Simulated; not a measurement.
# Cl, a composed functional: a self-consistent calculation at fixed positions

Program: an electronic-structure code (development build), plane waves with its own PAW datasets. The system is an isolated atom, molecule or cluster in a periodic box.

## Input

Lengths are in Å, energies in eV and positions fractional. Keys for the starting density, mixing and convergence are left out.

```yaml
crystal:
  lattice:
    - [9.847912, 0.0, 0.0]
    - [0.0, 9.11134, 0.0]
    - [0.0, 0.0, 10.154604]
  atoms:
    - { symbol: Cl, position: [0.579828, 0.076606, 0.621039] }
kpoints:
  mp_grid: { grid: [1, 1, 1], shift: [0.0, 0.0, 0.0] }
magnetization:
  spin_polarized: false
scf:
  occupations: { method: fermi_dirac }
  lower_state_search: "off"
hamiltonian:
  pseudopotentials: { kind: paw }
  xc: { exchange: r2scan, correlation: pbesol }
basis:
  ecutwfc: 500
```

## Result

- Free energy: -1084.6830 eV per cell, -1084.6830 eV per atom (its zero depends on the PAW datasets)
- Energy extrapolated to zero smearing: -1084.5479 eV per cell
- Valence electrons: 7
- k-points at the start of the run: 1
- Spin: not polarised

Electrons near each atom are the smooth valence density's integral over a sphere (radii in Å: Cl 1.28). The spheres may overlap, only waves up to 11 Å⁻¹ are summed, and the values aren't ionic charges.

| Atom | Electrons |
|---|---|
| Cl 1 | 5.85 |

Long-wave Fourier components of the smooth valence density, as its integral over the cell times exp(-iG·r), in electrons:

| h k l | d, Å | Re | Im |
|---|---|---|---|
| 0 0 1 | 10.155 | -4.75 | 4.52 |
| 1 0 0 | 9.848 | -5.73 | 3.14 |
| 0 1 0 | 9.111 | 5.73 | -2.99 |
| 1 0 1 | 7.069 | 1.86 | -5.84 |
| 1 0 -1 | 7.069 | 5.92 | 1.57 |
| 0 1 1 | 6.782 | -1.96 | 5.73 |
| 0 1 -1 | 6.782 | -5.82 | -1.67 |
| 1 1 0 | 6.688 | -3.34 | 5.02 |
| 1 -1 0 | 6.688 | -6.03 | 0.12 |
| 1 1 1 | 5.585 | -0.97 | -5.57 |
| 1 1 -1 | 5.585 | 5.52 | -1.25 |
| 1 -1 1 | 5.585 | 4.02 | -3.98 |
| 1 -1 -1 | 5.585 | 4.18 | 3.81 |
| 0 0 2 | 5.077 | 0.27 | -5.41 |

This state isn't known to be the ground state.
